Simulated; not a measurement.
# AgS, PBEsol: a self-consistent calculation at fixed positions

Program: an electronic-structure code (development build), plane waves with its own PAW datasets. The cell is a known structure type with other elements put in, then strained and with its atoms displaced. It was generated, and needn't be a real material.

## Input

Lengths are in Å, energies in eV and positions fractional. Keys for the starting density, mixing and convergence are left out.

```yaml
crystal:
  lattice:
    - [0.008522, 2.684412, 2.701834]
    - [2.682349, 0.022878, 2.687478]
    - [2.695138, 2.682845, 0.01009]
  atoms:
    - { symbol: Ag, position: [0.059569, 0.943819, 0.979461] }
    - { symbol: S, position: [0.323142, 0.19156, 0.256669] }
kpoints:
  mp_grid: { grid: [6, 6, 6], shift: [0.5, 0.5, 0.5] }
magnetization:
  spin_polarized: false
scf:
  occupations: { method: fermi_dirac }
  lower_state_search: "off"
hamiltonian:
  pseudopotentials: { kind: paw }
  xc: pbesol
basis:
  ecutwfc: 420
```

## Result

- Free energy: -8406.6525 eV per cell, -4203.3262 eV per atom (its zero depends on the PAW datasets)
- Energy extrapolated to zero smearing: -8406.6296 eV per cell
- Valence electrons: 25
- k-points at the start of the run: 108
- Spin: not polarised

Electrons near each atom are the smooth valence density's integral over a sphere (radii in Å: Ag 1.40, S 1.32). The spheres may overlap, only waves up to 11 Å⁻¹ are summed, and the values aren't ionic charges.

| Atom | Electrons |
|---|---|
| Ag 1 | 18.45 |
| S 2 | 5.59 |

Long-wave Fourier components of the smooth valence density, as its integral over the cell times exp(-iG·r), in electrons:

| h k l | d, Å | Re | Im |
|---|---|---|---|
| 1 1 1 | 3.113 | 13.2 | 4.11 |
| 1 0 0 | 3.100 | 10.7 | -7.13 |
| 0 0 1 | 3.097 | 12.6 | -1.06 |
| 0 1 0 | 3.078 | 13.0 | 1.91 |
| 1 1 0 | 2.689 | 9.45 | -0.05 |
| 0 1 1 | 2.684 | 8.22 | 4.68 |
| 1 0 1 | 2.672 | 9.31 | -1.78 |
| 2 1 1 | 1.904 | 8.00 | -2.38 |
| 1 0 -1 | 1.901 | 7.35 | -3.99 |
| 1 1 2 | 1.901 | 8.13 | 1.72 |
| 1 2 1 | 1.898 | 7.51 | 3.58 |
| 0 1 -1 | 1.887 | 8.01 | 1.93 |
| 1 -1 0 | 1.886 | 6.12 | -5.52 |
| 2 2 1 | 1.625 | 5.84 | 0.38 |

This state isn't known to be the ground state.
